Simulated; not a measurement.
# Ba2LaNbO6, r2SCAN: a self-consistent calculation at fixed positions

Program: an electronic-structure code (development build), plane waves with its own PAW datasets. The cell is disordered. It was generated, and needn't be a real material.

## Input

Lengths are in Å, energies in eV and positions fractional. Keys for the starting density, mixing and convergence are left out.

```yaml
crystal:
  lattice:
    - [4.925, -0.478709, -0.240679]
    - [-0.188391, 6.1029, -0.267443]
    - [-0.74748, 0.316192, 5.820399]
  atoms:
    - { symbol: Ba, position: [0.819613, 0.953879, 0.875641] }
    - { symbol: Ba, position: [0.45635, 0.348683, 0.071376] }
    - { symbol: La, position: [0.391704, 0.836235, 0.327984] }
    - { symbol: Nb, position: [0.956203, 0.150129, 0.393467] }
    - { symbol: O, position: [0.966589, 0.765309, 0.528967] }
    - { symbol: O, position: [0.055071, 0.360509, 0.723152] }
    - { symbol: O, position: [0.348802, 0.084513, 0.664516] }
    - { symbol: O, position: [0.932394, 0.564274, 0.02163] }
    - { symbol: O, position: [0.247475, 0.596303, 0.656826] }
    - { symbol: O, position: [0.433854, 0.359343, 0.616567] }
kpoints:
  mp_grid: { grid: [4, 3, 3], shift: [0.0, 0.5, 0.5] }
magnetization:
  spin_polarized: false
scf:
  occupations: { method: fermi_dirac }
  lower_state_search: "off"
hamiltonian:
  pseudopotentials: { kind: paw }
  xc: r2scan
basis:
  ecutwfc: 500
```

## Result

- Free energy: -26157.3113 eV per cell, -2615.7311 eV per atom (its zero depends on the PAW datasets)
- Energy extrapolated to zero smearing: -26157.1764 eV per cell
- Valence electrons: 80
- k-points at the start of the run: 19
- Spin: not polarised

Electrons near each atom are the smooth valence density's integral over a sphere (radii in Å: Ba 1.40, La 1.40, Nb 1.40, O 0.95). The spheres may overlap, only waves up to 11 Å⁻¹ are summed, and the values aren't ionic charges.

| Atom | Electrons |
|---|---|
| Ba 1 | 7.47 |
| Ba 2 | 7.46 |
| La 3 | 8.26 |
| Nb 4 | 11.17 |
| O 5 | 5.48 |
| O 6 | 5.47 |
| O 7 | 5.56 |
| O 8 | 5.49 |
| O 9 | 5.41 |
| O 10 | 5.43 |

Long-wave Fourier components of the smooth valence density, as the integral over the cell of the density times exp(-iG·r), in electrons:

| h k l | d, Å | Re | Im |
|---|---|---|---|
| 0 1 0 | 6.064 | 1.74 | -6.02 |
| 0 0 1 | 5.781 | -11.5 | 7.22 |
| 1 0 0 | 4.835 | 8.15 | -7.88 |
| 0 1 -1 | 4.202 | -10.2 | 6.09 |
| 0 1 1 | 4.167 | -4.41 | -5.03 |
| 1 0 -1 | 4.087 | -8.41 | 7.75 |
| 1 -1 0 | 4.033 | 2.42 | 3.34 |
| 1 1 0 | 3.570 | -1.15 | 7.77 |
| 1 -1 -1 | 3.557 | -1.36 | -6.98 |
| 1 0 1 | 3.419 | 2.80 | 9.87 |
| 1 1 -1 | 3.243 | 3.69 | 11.2 |
| 1 -1 1 | 3.104 | -0.43 | -2.18 |
| 0 2 0 | 3.032 | -1.19 | 0.25 |
| 0 0 2 | 2.890 | 2.19 | -5.87 |

This state isn't known to be the ground state.
